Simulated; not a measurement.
# CuAs, PBEsol with spin-orbit coupling: a self-consistent calculation at fixed positions

Program: an electronic-structure code (development build), plane waves with its own PAW datasets. The cell is a known structure type with other elements put in, at an estimated volume. It was generated, and needn't be a real material.

## Input

Lengths are in Å, energies in eV and positions fractional. Keys for the starting density, mixing and convergence are left out.

```yaml
crystal:
  lattice:
    - [3.29202321, 0.0, 0.0]
    - [-1.64601161, 2.85097961, 0.0]
    - [0.0, 0.0, 3.2172045]
  atoms:
    - { symbol: Cu, position: [0.0, 0.0, 0.0], spin: 1, spin_axis: [0.0, 0.0, 1.0] }
    - { symbol: As, position: [0.66667, 0.33333, 0.5] }
kpoints:
  mp_grid: { grid: [6, 6, 6], shift: [0.0, 0.0, 0.0] }
magnetization:
  noncollinear: true
  spin_orbit: true
scf:
  occupations: { method: fermi_dirac }
hamiltonian:
  pseudopotentials: { kind: paw_fr }
  xc: pbesol
basis:
  ecutwfc: 420
```

## Result

- Free energy: -11401.7110 eV per cell, -5700.8555 eV per atom (its zero depends on the PAW datasets)
- Energy extrapolated to zero smearing: -11401.6946 eV per cell
- Valence electrons: 34
- k-points at the start of the run: 40
- Spin: spinor wavefunctions, with every site's spin moment under 0.01 μB

Electrons near each atom are the smooth valence density's integral over a sphere (radii in Å: Cu 1.40, As 1.40). The spheres may overlap, only waves up to 11 Å⁻¹ are summed, and the values aren't ionic charges.

| Atom | Electrons |
|---|---|
| Cu 1 | 18.76 |
| As 2 | 14.20 |

Long-wave Fourier components of the smooth valence density, as its integral over the cell times exp(-iG·r), in electrons:

| h k l | d, Å | Re | Im |
|---|---|---|---|
| 0 0 1 | 3.217 | 4.50 | 0.00 |
| 0 1 0 | 2.851 | 9.35 | -8.37 |
| 1 0 0 | 2.851 | 9.35 | 8.37 |
| 1 -1 0 | 2.851 | 9.35 | -8.37 |
| 1 0 1 | 2.134 | 15.7 | -6.59 |
| 1 0 -1 | 2.134 | 15.7 | -6.59 |
| 0 1 1 | 2.134 | 15.7 | 6.59 |
| 0 1 -1 | 2.134 | 15.7 | 6.59 |
| 1 -1 1 | 2.134 | 15.7 | 6.59 |
| 1 -1 -1 | 2.134 | 15.7 | 6.59 |
| 1 1 0 | 1.646 | 15.3 | 0.00 |
| 2 -1 0 | 1.646 | 15.3 | 0.00 |
| 1 -2 0 | 1.646 | 15.3 | 0.00 |
| 0 0 2 | 1.609 | 14.9 | 0.00 |

This state isn't known to be the ground state.
